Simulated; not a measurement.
# Ge2Fe2Nd, PBE: a self-consistent calculation at fixed positions

Program: an electronic-structure code (development build), plane waves with its own PAW datasets. The cell is a known structure type with other elements put in, at an estimated volume. It was generated, and needn't be a real material.

## Input

Lengths are in Å, energies in eV and positions fractional. Keys for the starting density, mixing and convergence are left out.

```yaml
crystal:
  lattice:
    - [2.074774, 3.593612, 0.0]
    - [-2.074774, 3.593612, 0.0]
    - [0.0, 0.0, 6.640833]
  atoms:
    - { symbol: Ge, position: [0.3333, 0.3334, 0.26545] }
    - { symbol: Ge, position: [0.6667, 0.6666, 0.73455] }
    - { symbol: Fe, position: [0.3333, 0.3334, 0.6423] }
    - { symbol: Fe, position: [0.6667, 0.6666, 0.3577] }
    - { symbol: Nd, position: [0.0, 0.0, 0.0] }
kpoints:
  mp_grid: { grid: [5, 5, 3], shift: [0.0, 0.0, 0.5] }
magnetization:
  spin_polarized: false
scf:
  occupations: { method: fermi_dirac, width: 0.0114 }
  lower_state_search: "off"
hamiltonian:
  pseudopotentials: { kind: paw }
  xc: pbe
basis:
  ecutwfc: 420
```

## Result

- Free energy: -24880.0427 eV per cell, -4976.0085 eV per atom (its zero depends on the PAW datasets)
- Energy extrapolated to zero smearing: -24880.0376 eV per cell
- Valence electrons: 74
- k-points at the start of the run: 24
- Spin: not polarised

Electrons near each atom are the smooth valence density's integral over a sphere (radii in Å: Ge 1.40, Fe 1.40, Nd 1.40). The spheres may overlap, only waves up to 11 Å⁻¹ are summed, and the values aren't ionic charges.

| Atom | Electrons |
|---|---|
| Ge 1 | 13.17 |
| Ge 2 | 13.17 |
| Fe 3 | 15.58 |
| Fe 4 | 15.58 |
| Nd 5 | 11.53 |

Long-wave Fourier components of the smooth valence density, as its integral over the cell times exp(-iG·r), in electrons:

| h k l | d, Å | Re | Im |
|---|---|---|---|
| 0 0 1 | 6.641 | -9.37 | 0.00 |
| 0 1 0 | 3.594 | -15.2 | 0.00 |
| 1 0 0 | 3.594 | -15.2 | 0.00 |
| 1 1 0 | 3.594 | -15.2 | 0.00 |
| 0 0 2 | 3.320 | -18.0 | 0.00 |
| 0 1 1 | 3.160 | 13.9 | 0.00 |
| 0 1 -1 | 3.160 | 16.4 | 0.00 |
| 1 0 1 | 3.160 | 13.9 | 0.00 |
| 1 0 -1 | 3.160 | 16.4 | 0.00 |
| 1 1 1 | 3.160 | 16.4 | 0.00 |
| 1 1 -1 | 3.160 | 13.9 | 0.00 |
| 0 1 2 | 2.439 | 1.36 | 0.00 |
| 0 1 -2 | 2.439 | 29.2 | 0.00 |
| 1 0 2 | 2.439 | 1.35 | 0.00 |

This state isn't known to be the ground state.
